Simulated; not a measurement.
# Ga7P8, PBE: a self-consistent calculation at fixed positions

Program: an electronic-structure code (development build), plane waves with its own PAW datasets. The cell is a crystal's, with a point defect. It was generated, and needn't be a real material.

## Input

Lengths are in Å, energies in eV and positions fractional. Keys for the starting density, mixing and convergence are left out.

```yaml
crystal:
  lattice:
    - [0.0, 5.41671983, 5.41671983]
    - [5.41671983, 0.0, 5.41671983]
    - [5.41671983, 5.41671983, 0.0]
  atoms:
    - { symbol: Ga, position: [0.0, 0.0, 0.5] }
    - { symbol: Ga, position: [0.0, 0.5, 0.0] }
    - { symbol: Ga, position: [0.0, 0.5, 0.5] }
    - { symbol: Ga, position: [0.5, 0.0, 0.0] }
    - { symbol: Ga, position: [0.5, 0.0, 0.5] }
    - { symbol: Ga, position: [0.5, 0.5, 0.0] }
    - { symbol: Ga, position: [0.5, 0.5, 0.5] }
    - { symbol: P, position: [0.125, 0.125, 0.125], spin: 0.5 }
    - { symbol: P, position: [0.125, 0.125, 0.625], spin: 0.5 }
    - { symbol: P, position: [0.125, 0.625, 0.125], spin: 0.5 }
    - { symbol: P, position: [0.125, 0.625, 0.625] }
    - { symbol: P, position: [0.625, 0.125, 0.125], spin: 0.5 }
    - { symbol: P, position: [0.625, 0.125, 0.625] }
    - { symbol: P, position: [0.625, 0.625, 0.125] }
    - { symbol: P, position: [0.625, 0.625, 0.625] }
kpoints:
  mp_grid: { grid: [3, 3, 3], shift: [0.0, 0.0, 0.0] }
magnetization:
  spin_polarized: true
scf:
  occupations: { method: fermi_dirac }
hamiltonian:
  pseudopotentials: { kind: paw }
  xc: pbe
basis:
  ecutwfc: 420
total_charge: -1
```

## Result

- Free energy: -32522.7941 eV per cell, -2168.1863 eV per atom (its zero depends on the PAW datasets)
- Energy extrapolated to zero smearing: -32522.7052 eV per cell
- Valence electrons: 132
- k-points at the start of the run: 4
- Spin: collinear, with every site's spin moment under 0.01 μB

Electrons near each atom are the smooth valence density's integral over a sphere (radii in Å: Ga 1.40, P 1.39). The spheres may overlap, only waves up to 11 Å⁻¹ are summed, and the values aren't ionic charges.

| Atom | Electrons |
|---|---|
| Ga 1 | 12.38 |
| Ga 2 | 12.38 |
| Ga 3 | 12.38 |
| Ga 4 | 12.38 |
| Ga 5 | 12.38 |
| Ga 6 | 12.38 |
| Ga 7 | 12.37 |
| P 8 | 4.52 |
| P 9 | 4.52 |
| P 10 | 4.52 |
| P 11 | 4.74 |
| P 12 | 4.52 |
| P 13 | 4.74 |
| P 14 | 4.74 |
| P 15 | 4.74 |

Long-wave Fourier components of the smooth valence density, as its integral over the cell times exp(-iG·r), in electrons:

| h k l | d, Å | Re | Im |
|---|---|---|---|
| 0 0 1 | 6.255 | -11.6 | -0.08 |
| 0 1 0 | 6.255 | -11.6 | -0.08 |
| 1 0 0 | 6.255 | -11.6 | -0.08 |
| 1 1 1 | 6.255 | -11.6 | 0.08 |
| 0 1 1 | 5.417 | -11.3 | 0.00 |
| 1 0 1 | 5.417 | -11.3 | 0.00 |
| 1 1 0 | 5.417 | -11.3 | 0.00 |
| 0 1 -1 | 3.830 | -10.0 | 0.00 |
| 1 0 -1 | 3.830 | -10.0 | 0.00 |
| 1 1 2 | 3.830 | -10.0 | 0.00 |
| 1 2 1 | 3.830 | -10.0 | 0.00 |
| 1 -1 0 | 3.830 | -10.0 | 0.00 |
| 2 1 1 | 3.830 | -10.0 | 0.00 |
| 0 1 2 | 3.266 | -9.40 | 0.11 |

This state isn't known to be the ground state.
